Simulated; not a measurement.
# O2N4H8C2, a composed functional: a self-consistent calculation at fixed positions

Program: an electronic-structure code (development build), plane waves with its own PAW datasets. The cell is strained, with displaced atoms. It was generated, and needn't be a real material.

## Input

Lengths are in Å, energies in eV and positions fractional. Keys for the starting density, mixing and convergence are left out.

```yaml
crystal:
  lattice:
    - [5.755021, -0.042823, 0.099316]
    - [-0.042823, 5.722473, 0.045169]
    - [0.083434, 0.037946, 4.820821]
  atoms:
    - { symbol: O, position: [0.999639, 0.500599, 0.598931] }
    - { symbol: O, position: [0.49744, 0.995863, 0.425772] }
    - { symbol: "N", position: [0.142225, 0.654115, 0.174816] }
    - { symbol: "N", position: [0.637947, 0.84259, 0.815168] }
    - { symbol: "N", position: [0.865301, 0.358645, 0.192572] }
    - { symbol: "N", position: [0.356334, 0.144426, 0.817247] }
    - { symbol: H, position: [0.258959, 0.751214, 0.273325] }
    - { symbol: H, position: [0.754489, 0.744571, 0.72111] }
    - { symbol: H, position: [0.748476, 0.235914, 0.267695] }
    - { symbol: H, position: [0.242834, 0.25207, 0.71023] }
    - { symbol: H, position: [0.148133, 0.644253, 0.947805] }
    - { symbol: H, position: [0.638153, 0.851282, 0.01661] }
    - { symbol: H, position: [0.852048, 0.358389, 0.960433] }
    - { symbol: H, position: [0.373893, 0.155559, 0.037378] }
    - { symbol: C, position: [0.000423, 0.502244, 0.328668] }
    - { symbol: C, position: [0.496457, 0.002474, 0.690796] }
kpoints:
  mp_grid: { grid: [3, 3, 4], shift: [0.5, 0.5, 0.5] }
magnetization:
  spin_polarized: false
scf:
  occupations: { method: fermi_dirac }
  lower_state_search: "off"
hamiltonian:
  pseudopotentials: { kind: paw }
  xc: { exchange: slater, correlation: pbe }
basis:
  ecutwfc: 420
```

## Result

- Free energy: -3163.5493 eV per cell, -197.7218 eV per atom (its zero depends on the PAW datasets)
- Energy extrapolated to zero smearing: -3163.5493 eV per cell
- Valence electrons: 48
- k-points at the start of the run: 18
- Spin: not polarised

Electrons near each atom are the smooth valence density's integral over a sphere (radii in Å: O 0.95, N 1.02, H 0.66, C 1.06). The spheres may overlap, only waves up to 11 Å⁻¹ are summed, and the values aren't ionic charges.

| Atom | Electrons |
|---|---|
| O 1 | 5.84 |
| O 2 | 5.89 |
| N 3 | 5.48 |
| N 4 | 5.61 |
| N 5 | 5.53 |
| N 6 | 5.59 |
| H 7 | 0.95 |
| H 8 | 0.98 |
| H 9 | 0.91 |
| H 10 | 0.85 |
| H 11 | 0.78 |
| H 12 | 1.02 |
| H 13 | 0.74 |
| H 14 | 0.82 |
| C 15 | 5.41 |
| C 16 | 5.57 |

Long-wave Fourier components of the smooth valence density, as its integral over the cell times exp(-iG·r), in electrons:

| h k l | d, Å | Re | Im |
|---|---|---|---|
| 1 0 0 | 5.752 | -0.03 | -0.35 |
| 0 1 0 | 5.721 | -0.15 | 0.65 |
| 0 0 1 | 4.818 | -2.35 | 1.00 |
| 1 -1 0 | 4.088 | -22.7 | -0.19 |
| 1 1 0 | 4.026 | -22.8 | -0.73 |
| 1 0 1 | 3.758 | 0.11 | -8.50 |
| 0 1 1 | 3.715 | -0.38 | 7.82 |
| 0 1 -1 | 3.656 | -0.04 | -7.03 |
| 1 0 -1 | 3.632 | 0.04 | 7.82 |
| 1 1 1 | 3.145 | 6.84 | -10.3 |
| 1 -1 1 | 3.138 | 6.67 | 9.19 |
| 1 -1 -1 | 3.097 | 6.63 | -9.24 |
| 1 1 -1 | 3.036 | 6.48 | 10.6 |
| 2 0 0 | 2.876 | 7.82 | 0.24 |

This state isn't known to be the ground state.
